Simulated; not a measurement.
# Li2Yb2F8, PBE: a self-consistent calculation at fixed positions

Program: an electronic-structure code (development build), plane waves with its own PAW datasets. The cell is strained, with displaced atoms. It was generated, and needn't be a real material.

## Input

Lengths are in Å, energies in eV and positions fractional. Keys for the starting density, mixing and convergence are left out.

```yaml
crystal:
  lattice:
    - [-0.078888, 4.94382, -0.091581]
    - [5.185875, -0.078888, -0.01456]
    - [2.568509, 2.526911, -5.55406]
  atoms:
    - { symbol: Li, position: [0.376949, 0.122186, 0.74901] }
    - { symbol: Li, position: [0.629958, 0.875545, 0.252184] }
    - { symbol: Yb, position: [0.875241, 0.623089, 0.753648] }
    - { symbol: Yb, position: [0.124989, 0.371526, 0.259592] }
    - { symbol: F, position: [0.876701, 0.677705, 0.079456] }
    - { symbol: F, position: [0.167701, 0.039766, 0.592129] }
    - { symbol: F, position: [0.531692, 0.23296, 0.091588] }
    - { symbol: F, position: [0.741863, 0.379246, 0.590862] }
    - { symbol: F, position: [0.131786, 0.32939, 0.91523] }
    - { symbol: F, position: [0.820999, 0.961086, 0.418292] }
    - { symbol: F, position: [0.457868, 0.76039, 0.91323] }
    - { symbol: F, position: [0.268696, 0.628388, 0.410498] }
kpoints:
  mp_grid: { grid: [4, 4, 4], shift: [0.0, 0.0, 0.0] }
magnetization:
  spin_polarized: false
scf:
  occupations: { method: fermi_dirac }
  lower_state_search: "off"
hamiltonian:
  pseudopotentials: { kind: paw }
  xc: pbe
basis:
  ecutwfc: 420
```

## Result

- Free energy: -34484.8097 eV per cell, -2873.7341 eV per atom (its zero depends on the PAW datasets)
- Energy extrapolated to zero smearing: -34484.4728 eV per cell
- Valence electrons: 110
- k-points at the start of the run: 36
- Spin: not polarised

Electrons near each atom are the smooth valence density's integral over a sphere (radii in Å: Li 1.40, Yb 1.40, F 0.96). The spheres may overlap, only waves up to 11 Å⁻¹ are summed, and the values aren't ionic charges.

| Atom | Electrons |
|---|---|
| Li 1 | 3.81 |
| Li 2 | 3.91 |
| Yb 3 | 22.01 |
| Yb 4 | 22.00 |
| F 5 | 6.74 |
| F 6 | 6.76 |
| F 7 | 6.75 |
| F 8 | 6.76 |
| F 9 | 6.73 |
| F 10 | 6.75 |
| F 11 | 6.75 |
| F 12 | 6.76 |

Long-wave Fourier components of the smooth valence density, as the integral over the cell of the density times exp(-iG·r), in electrons:

| h k l | d, Å | Re | Im |
|---|---|---|---|
| 0 0 1 | 5.498 | -0.54 | 0.47 |
| 0 1 1 | 4.701 | -26.2 | 0.61 |
| 0 1 0 | 4.678 | -25.9 | -0.09 |
| 1 0 1 | 4.567 | -26.7 | 1.05 |
| 1 0 0 | 4.447 | 25.6 | -0.36 |
| 1 -1 0 | 3.633 | 0.50 | 0.33 |
| 1 1 1 | 3.522 | 0.20 | 0.76 |
| 1 -1 1 | 3.062 | 34.5 | -2.23 |
| 1 1 2 | 3.006 | 32.8 | -1.51 |
| 0 1 2 | 3.002 | 9.42 | -1.25 |
| 1 -1 -1 | 3.001 | -34.5 | -1.55 |
| 1 0 2 | 2.995 | -7.89 | 1.64 |
| 0 1 -1 | 2.984 | 10.1 | 1.59 |
| 1 1 0 | 2.926 | -33.8 | -0.27 |

This state isn't known to be the ground state.
